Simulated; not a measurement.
# P3Mg3Ce3, r2SCAN +U: a self-consistent calculation at fixed positions

Program: an electronic-structure code (development build), plane waves with its own PAW datasets. The cell is a known structure type with other elements put in, at an estimated volume. It was generated, and needn't be a real material.

## Input

Lengths are in Å, energies in eV and positions fractional. Keys for the starting density, mixing and convergence are left out.

```yaml
crystal:
  lattice:
    - [3.81230192, 6.60309738, 0.0]
    - [-3.81230192, 6.60309738, 0.0]
    - [0.0, 0.0, 4.60697439]
  atoms:
    - { symbol: P, position: [0.0, 0.0, 0.0] }
    - { symbol: P, position: [0.3333, 0.3334, 0.5] }
    - { symbol: P, position: [0.6667, 0.6666, 0.5] }
    - { symbol: Mg, position: [0.7572, 0.2428, 0.5] }
    - { symbol: Mg, position: [0.2428, 0.0, 0.5] }
    - { symbol: Mg, position: [0.0, 0.7572, 0.5] }
    - { symbol: Ce, position: [0.4224, 0.5776, 0.0] }
    - { symbol: Ce, position: [0.5776, 0.0, 0.0] }
    - { symbol: Ce, position: [0.0, 0.4224, 0.0] }
kpoints:
  mp_grid: { grid: [3, 3, 4], shift: [0.0, 0.0, 0.0] }
magnetization:
  spin_polarized: false
scf:
  occupations: { method: gaussian, width: 0.0232 }
hamiltonian:
  pseudopotentials: { kind: paw }
  xc: r2scan
  hubbard:
    projectors: all-electron-ortho-atomic
    sites: [{ species: Ce, l: f, u_eff: 3.55 }]
basis:
  ecutwfc: 500
```

## Result

- Free energy: -27826.8486 eV per cell, -3091.8721 eV per atom (its zero depends on the PAW datasets)
- Energy extrapolated to zero smearing: -27826.8451 eV per cell
- Valence electrons: 81
- k-points at the start of the run: 19 (the crystal's symmetry wasn't imposed)
- Spin: not polarised

Electrons near each atom are the smooth valence density's integral over a sphere (radii in Å: P 1.39, Mg 1.40, Ce 1.40). The spheres may overlap, only waves up to 11 Å⁻¹ are summed, and the values aren't ionic charges.

| Atom | Electrons |
|---|---|
| P 1 | 4.26 |
| P 2 | 4.36 |
| P 3 | 4.36 |
| Mg 4 | 8.82 |
| Mg 5 | 8.82 |
| Mg 6 | 8.82 |
| Ce 7 | 9.24 |
| Ce 8 | 9.24 |
| Ce 9 | 9.24 |

Eigenvalues of the Hubbard occupation matrices (for one spin):

- Ce 7 4f: 0.00 0.00 0.01 0.01 0.01 0.01 0.49
- Ce 8 4f: 0.00 0.00 0.01 0.01 0.01 0.01 0.49
- Ce 9 4f: 0.00 0.00 0.01 0.01 0.01 0.01 0.49

Long-wave Fourier components of the smooth valence density, as its integral over the cell times exp(-iG·r), in electrons:

| h k l | d, Å | Re | Im |
|---|---|---|---|
| 0 1 0 | 6.603 | 2.57 | 0.02 |
| 1 0 0 | 6.603 | 2.57 | 0.02 |
| 1 1 0 | 6.603 | 2.57 | -0.02 |
| 0 0 1 | 4.607 | -5.49 | 0.00 |
| 1 -1 0 | 3.812 | -6.51 | -3.55 |
| 1 2 0 | 3.812 | -6.51 | -3.55 |
| 2 1 0 | 3.812 | -6.51 | 3.55 |
| 0 1 1 | 3.778 | -7.86 | 0.02 |
| 0 1 -1 | 3.778 | -7.86 | 0.02 |
| 1 0 1 | 3.778 | -7.86 | 0.02 |
| 1 0 -1 | 3.778 | -7.86 | 0.02 |
| 1 1 1 | 3.778 | -7.86 | -0.02 |
| 1 1 -1 | 3.778 | -7.86 | -0.02 |
| 0 2 0 | 3.301 | 3.75 | 0.01 |

This state isn't known to be the ground state.
